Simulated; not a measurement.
# Se4Y4F4, r2SCAN: a self-consistent calculation at fixed positions

Program: an electronic-structure code (development build), plane waves with its own PAW datasets. The cell matches entry 2107099 of the Crystallography Open Database, at 1.026 times its volume per atom.

## Input

Lengths are in Å, energies in eV and positions fractional. Keys for the starting density, mixing and convergence are left out.

```yaml
crystal:
  lattice:
    - [9.998954, 0.0, 0.0]
    - [0.0, 6.36939, 0.0]
    - [0.0, 0.0, 4.115792]
  atoms:
    - { symbol: Se, position: [0.4216, 0.2332, 0.25] }
    - { symbol: Se, position: [0.5784, 0.7668, 0.75] }
    - { symbol: Se, position: [0.9216, 0.2668, 0.25] }
    - { symbol: Se, position: [0.0784, 0.7332, 0.75] }
    - { symbol: "Y", position: [0.1647, 0.0328, 0.25] }
    - { symbol: "Y", position: [0.8353, 0.9672, 0.75] }
    - { symbol: "Y", position: [0.6647, 0.4672, 0.25] }
    - { symbol: "Y", position: [0.3353, 0.5328, 0.75] }
    - { symbol: F, position: [0.469, 0.096, 0.75] }
    - { symbol: F, position: [0.531, 0.904, 0.25] }
    - { symbol: F, position: [0.969, 0.404, 0.75] }
    - { symbol: F, position: [0.031, 0.596, 0.25] }
kpoints:
  mp_grid: { grid: [2, 3, 5], shift: [0.5, 0.0, 0.5] }
magnetization:
  spin_polarized: false
scf:
  occupations: { method: fermi_dirac, width: 0.0298 }
  lower_state_search: "off"
hamiltonian:
  pseudopotentials: { kind: paw }
  xc: r2scan
basis:
  ecutwfc: 500
```

## Result

- Free energy: -40593.7992 eV per cell, -3382.8166 eV per atom (its zero depends on the PAW datasets)
- Energy extrapolated to zero smearing: -40593.7992 eV per cell
- Valence electrons: 136
- k-points at the start of the run: 6
- Spin: not polarised

Electrons near each atom are the smooth valence density's integral over a sphere (radii in Å: Se 1.40, Y 1.40, F 0.96). The spheres may overlap, only waves up to 11 Å⁻¹ are summed, and the values aren't ionic charges.

| Atom | Electrons |
|---|---|
| Se 1 | 15.09 |
| Se 2 | 15.09 |
| Se 3 | 15.09 |
| Se 4 | 15.09 |
| Y 5 | 8.75 |
| Y 6 | 8.75 |
| Y 7 | 8.75 |
| Y 8 | 8.75 |
| F 9 | 6.71 |
| F 10 | 6.71 |
| F 11 | 6.71 |
| F 12 | 6.71 |

Long-wave Fourier components of the smooth valence density, as its integral over the cell times exp(-iG·r), in electrons:

| h k l | d, Å | Re | Im |
|---|---|---|---|
| 1 1 0 | 5.372 | -9.83 | 0.00 |
| 1 -1 0 | 5.372 | -9.83 | 0.00 |
| 2 0 0 | 5.000 | 39.6 | 0.00 |
| 2 1 0 | 3.933 | 42.9 | 0.00 |
| 2 -1 0 | 3.933 | -42.9 | 0.00 |
| 0 1 1 | 3.457 | -39.0 | 0.00 |
| 0 1 -1 | 3.457 | 39.0 | 0.00 |
| 1 1 1 | 3.267 | -17.6 | 0.00 |
| 1 1 -1 | 3.267 | 17.6 | 0.00 |
| 1 -1 1 | 3.267 | -17.6 | 0.00 |
| 1 -1 -1 | 3.267 | 17.6 | 0.00 |
| 0 2 0 | 3.185 | -15.6 | 0.00 |
| 2 0 1 | 3.178 | 9.70 | 0.00 |
| 2 0 -1 | 3.178 | -9.70 | 0.00 |

This state isn't known to be the ground state.
